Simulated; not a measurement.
# BaCeCo2O5, PBE: a self-consistent calculation at fixed positions

Program: an electronic-structure code (development build), plane waves with its own PAW datasets. The cell is a known structure type with other elements put in, then strained and with its atoms displaced. It was generated, and needn't be a real material.

## Input

Lengths are in Å, energies in eV and positions fractional. Keys for the starting density, mixing and convergence are left out.

```yaml
crystal:
  lattice:
    - [3.829018, -0.002353, -0.007253]
    - [-0.002353, 3.906862, 0.007808]
    - [-0.01398, 0.015049, 7.422696]
  atoms:
    - { symbol: Ba, position: [0.989818, 0.991525, 0.005875] }
    - { symbol: Ce, position: [0.012295, 0.982909, 0.502294] }
    - { symbol: Co, position: [0.517537, 0.499119, 0.247694] }
    - { symbol: Co, position: [0.503294, 0.505776, 0.741001] }
    - { symbol: O, position: [0.497931, 0.483762, 0.010223] }
    - { symbol: O, position: [0.008804, 0.507318, 0.31208] }
    - { symbol: O, position: [0.507886, 0.001894, 0.304454] }
    - { symbol: O, position: [0.019359, 0.532022, 0.685163] }
    - { symbol: O, position: [0.49485, 0.983564, 0.690289] }
kpoints:
  mp_grid: { grid: [5, 5, 3], shift: [0.5, 0.5, 0.5] }
magnetization:
  spin_polarized: false
scf:
  occupations: { method: fermi_dirac }
  lower_state_search: "off"
hamiltonian:
  pseudopotentials: { kind: paw }
  xc: pbe
basis:
  ecutwfc: 420
```

## Result

- Free energy: -25620.1725 eV per cell, -2846.6858 eV per atom (its zero depends on the PAW datasets)
- Energy extrapolated to zero smearing: -25620.0682 eV per cell
- Valence electrons: 86
- k-points at the start of the run: 38
- Spin: not polarised

Electrons near each atom are the smooth valence density's integral over a sphere (radii in Å: Ba 1.40, Ce 1.40, Co 1.39, O 0.95). The spheres may overlap, only waves up to 11 Å⁻¹ are summed, and the values aren't ionic charges.

| Atom | Electrons |
|---|---|
| Ba 1 | 7.42 |
| Ce 2 | 9.48 |
| Co 3 | 17.56 |
| Co 4 | 17.25 |
| O 5 | 5.73 |
| O 6 | 5.69 |
| O 7 | 5.68 |
| O 8 | 5.71 |
| O 9 | 5.70 |

Long-wave Fourier components of the smooth valence density, as its integral over the cell times exp(-iG·r), in electrons:

| h k l | d, Å | Re | Im |
|---|---|---|---|
| 0 0 1 | 7.423 | -5.30 | -0.66 |
| 0 1 0 | 3.907 | -21.3 | 2.62 |
| 1 0 0 | 3.829 | -21.4 | 0.76 |
| 0 0 2 | 3.711 | -25.8 | -3.50 |
| 0 1 1 | 3.463 | -7.07 | -1.27 |
| 0 1 -1 | 3.451 | -3.47 | -1.80 |
| 1 0 -1 | 3.408 | -7.80 | 0.82 |
| 1 0 1 | 3.398 | -4.07 | 1.09 |
| 1 -1 0 | 2.736 | 17.8 | -2.10 |
| 1 1 0 | 2.733 | 18.1 | 0.47 |
| 0 1 2 | 2.696 | 26.2 | 0.53 |
| 0 1 -2 | 2.685 | 24.5 | -2.99 |
| 1 0 -2 | 2.670 | 26.4 | -3.29 |
| 1 0 2 | 2.660 | 25.6 | 0.77 |

This state isn't known to be the ground state.
